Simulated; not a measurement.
# Se7SbAs2K, a composed functional: a self-consistent calculation at fixed positions

Program: an electronic-structure code (development build), plane waves with its own PAW datasets. The cell is a crystal's, with a point defect. It was generated, and needn't be a real material.

## Input

Lengths are in Å, energies in eV and positions fractional. Keys for the starting density, mixing and convergence are left out.

```yaml
crystal:
  lattice:
    - [4.633872, 5.109553, 0.075454]
    - [4.641946, -5.116766, 0.06786]
    - [0.925329, -0.005766, -6.938054]
  atoms:
    - { symbol: Se, position: [0.691313, 0.636534, 0.280036] }
    - { symbol: Se, position: [0.34883, 0.323725, 0.713501] }
    - { symbol: Se, position: [0.989385, 0.976421, 0.020883] }
    - { symbol: Se, position: [0.852047, 0.538686, 0.815328] }
    - { symbol: Se, position: [0.485439, 0.117988, 0.187017] }
    - { symbol: Se, position: [0.175427, 0.527507, 0.222187] }
    - { symbol: Se, position: [0.461432, 0.805587, 0.778968] }
    - { symbol: Sb, position: [0.482514, 0.469605, 0.021841] }
    - { symbol: As, position: [0.959834, 0.658539, 0.083246] }
    - { symbol: As, position: [0.337961, 0.070772, 0.928671] }
    - { symbol: K, position: [0.884831, 0.10444, 0.509734] }
kpoints:
  mp_grid: { grid: [3, 3, 3], shift: [0.5, 0.0, 0.5] }
magnetization:
  spin_polarized: false
scf:
  occupations: { method: fermi_dirac }
  lower_state_search: "off"
hamiltonian:
  pseudopotentials: { kind: paw }
  xc:
    exchange: { pbe: { weight: 1.0, kappa: 0.496, mu: 0.1534 } }
    correlation: pbe
basis:
  ecutwfc: 420
```

## Result

- Free energy: -55591.4205 eV per cell, -5053.7655 eV per atom (its zero depends on the PAW datasets)
- Energy extrapolated to zero smearing: -55591.4048 eV per cell
- Valence electrons: 166
- k-points at the start of the run: 14
- Spin: not polarised

Electrons near each atom are the smooth valence density's integral over a sphere (radii in Å: Se 1.40, Sb 1.40, As 1.40, K 1.40). The spheres may overlap, only waves up to 11 Å⁻¹ are summed, and the values aren't ionic charges.

| Atom | Electrons |
|---|---|
| Se 1 | 15.15 |
| Se 2 | 15.13 |
| Se 3 | 15.17 |
| Se 4 | 15.06 |
| Se 5 | 15.20 |
| Se 6 | 15.37 |
| Se 7 | 14.96 |
| Sb 8 | 13.20 |
| As 9 | 14.96 |
| As 10 | 14.55 |
| K 11 | 7.78 |

Long-wave Fourier components of the smooth valence density, as its integral over the cell times exp(-iG·r), in electrons:

| h k l | d, Å | Re | Im |
|---|---|---|---|
| 0 0 1 | 6.952 | 54.8 | -4.27 |
| 0 1 0 | 6.850 | -16.5 | 8.56 |
| 1 0 0 | 6.840 | -14.0 | -7.94 |
| 1 -1 0 | 5.113 | 17.5 | -27.1 |
| 0 1 1 | 5.109 | 8.82 | 17.3 |
| 1 0 1 | 5.099 | 9.86 | -21.4 |
| 1 0 -1 | 4.679 | -8.34 | 0.37 |
| 0 1 -1 | 4.678 | -6.90 | 1.75 |
| 1 1 0 | 4.607 | -27.6 | 7.35 |
| 1 -1 -1 | 4.122 | 6.56 | -34.0 |
| 1 -1 1 | 4.116 | 3.11 | -28.9 |
| 1 1 1 | 4.065 | 18.2 | 5.76 |
| 1 1 -1 | 3.649 | -29.0 | 5.35 |
| 0 0 2 | 3.476 | -21.8 | -7.78 |

This state isn't known to be the ground state.
